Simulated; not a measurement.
# Sm2As4Ti2, a composed functional: a self-consistent calculation at fixed positions

Program: an electronic-structure code (development build), plane waves with its own PAW datasets. The cell is a known structure type with other elements put in, at an estimated volume. It was generated, and needn't be a real material.

## Input

Lengths are in Å, energies in eV and positions fractional. Keys for the starting density, mixing and convergence are left out.

```yaml
crystal:
  lattice:
    - [0.0, 4.00348877, 0.0]
    - [4.00348877, 0.0, 0.0]
    - [2.00174489, 2.00174489, -10.13177797]
  atoms:
    - { symbol: Sm, position: [0.117, 0.117, 0.766] }
    - { symbol: Sm, position: [0.883, 0.883, 0.234] }
    - { symbol: As, position: [0.342, 0.342, 0.316] }
    - { symbol: As, position: [0.658, 0.658, 0.684] }
    - { symbol: Ti, position: [0.75, 0.25, 0.5] }
    - { symbol: Ti, position: [0.25, 0.75, 0.5] }
    - { symbol: As, position: [0.5, 0.0, 0.0] }
    - { symbol: As, position: [0.0, 0.5, 0.0] }
kpoints:
  mp_grid: { grid: [5, 5, 2], shift: [0.0, 0.0, 0.5] }
magnetization:
  spin_polarized: false
scf:
  occupations: { method: fermi_dirac, width: 0.1485 }
  lower_state_search: "off"
hamiltonian:
  pseudopotentials: { kind: paw }
  xc:
    exchange: { pbe: { weight: 1.0, kappa: 0.938, mu: 0.224 } }
    correlation: pbesol
basis:
  ecutwfc: 420
```

## Result

- Free energy: -41005.1903 eV per cell, -5125.6488 eV per atom (its zero depends on the PAW datasets)
- Energy extrapolated to zero smearing: -41003.8800 eV per cell
- Valence electrons: 116
- k-points at the start of the run: 15
- Spin: not polarised

Electrons near each atom are the smooth valence density's integral over a sphere (radii in Å: Sm 1.40, As 1.40, Ti 1.40). The spheres may overlap, only waves up to 11 Å⁻¹ are summed, and the values aren't ionic charges.

| Atom | Electrons |
|---|---|
| Sm 1 | 13.79 |
| Sm 2 | 13.79 |
| As 3 | 14.29 |
| As 4 | 14.29 |
| Ti 5 | 10.94 |
| Ti 6 | 10.94 |
| As 7 | 13.97 |
| As 8 | 13.97 |

Long-wave Fourier components of the smooth valence density, as its integral over the cell times exp(-iG·r), in electrons:

| h k l | d, Å | Re | Im |
|---|---|---|---|
| 0 0 1 | 10.132 | -2.60 | 0.00 |
| 0 0 2 | 5.066 | 3.51 | 0.00 |
| 0 1 0 | 3.928 | 3.22 | 0.00 |
| 1 0 0 | 3.928 | 3.22 | 0.00 |
| 0 1 1 | 3.928 | 3.22 | 0.00 |
| 1 0 1 | 3.928 | 3.22 | 0.00 |
| 0 1 -1 | 3.444 | 9.99 | 0.00 |
| 1 0 -1 | 3.444 | 9.99 | 0.00 |
| 0 1 2 | 3.444 | 9.99 | 0.00 |
| 1 0 2 | 3.444 | 9.99 | 0.00 |
| 0 0 3 | 3.377 | 20.3 | 0.00 |
| 0 1 -2 | 2.848 | -18.9 | 0.00 |
| 1 0 -2 | 2.848 | -18.9 | 0.00 |
| 0 1 3 | 2.848 | -18.9 | 0.00 |

This state isn't known to be the ground state.
